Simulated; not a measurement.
# TlSi, PBE: a self-consistent calculation at fixed positions

Program: an electronic-structure code (development build), plane waves with its own PAW datasets. The cell is a known structure type with other elements put in, then strained and with its atoms displaced. It was generated, and needn't be a real material.

## Input

Lengths are in Å, energies in eV and positions fractional. Keys for the starting density, mixing and convergence are left out.

```yaml
crystal:
  lattice:
    - [4.254704, 0.0149, 0.004549]
    - [0.0149, 4.270548, 0.002046]
    - [0.004549, 0.002046, 4.266736]
  atoms:
    - { symbol: Tl, position: [0.011131, 0.933921, 0.968401] }
    - { symbol: Si, position: [0.559934, 0.519137, 0.508381] }
kpoints:
  mp_grid: { grid: [4, 4, 4], shift: [0.5, 0.0, 0.5] }
magnetization:
  spin_polarized: false
scf:
  occupations: { method: fermi_dirac }
  lower_state_search: "off"
hamiltonian:
  pseudopotentials: { kind: paw }
  xc: pbe
basis:
  ecutwfc: 420
```

## Result

- Free energy: -12077.5857 eV per cell, -6038.7928 eV per atom (its zero depends on the PAW datasets)
- Energy extrapolated to zero smearing: -12077.5559 eV per cell
- Valence electrons: 17
- k-points at the start of the run: 32
- Spin: not polarised

Electrons near each atom are the smooth valence density's integral over a sphere (radii in Å: Tl 1.40, Si 1.40). The spheres may overlap, only waves up to 11 Å⁻¹ are summed, and the values aren't ionic charges.

| Atom | Electrons |
|---|---|
| Tl 1 | 11.12 |
| Si 2 | 2.57 |

Long-wave Fourier components of the smooth valence density, as its integral over the cell times exp(-iG·r), in electrons:

| h k l | d, Å | Re | Im |
|---|---|---|---|
| 0 1 0 | 4.271 | 6.43 | 3.97 |
| 0 0 1 | 4.267 | 7.01 | 1.92 |
| 1 0 0 | 4.255 | 7.30 | 0.09 |
| 1 1 0 | 3.025 | 7.36 | 1.89 |
| 0 1 1 | 3.020 | 6.59 | 3.82 |
| 0 1 -1 | 3.017 | 7.70 | 1.42 |
| 1 0 1 | 3.016 | 7.70 | 0.49 |
| 1 0 -1 | 3.010 | 7.54 | -2.13 |
| 1 -1 0 | 3.004 | 7.00 | -3.45 |
| 1 1 1 | 2.470 | 4.32 | 3.01 |
| 1 1 -1 | 2.465 | 5.01 | 0.96 |
| 1 -1 1 | 2.457 | 4.81 | -1.41 |
| 1 -1 -1 | 2.455 | 3.80 | -3.33 |
| 0 2 0 | 2.135 | 3.07 | 3.15 |

This state isn't known to be the ground state.
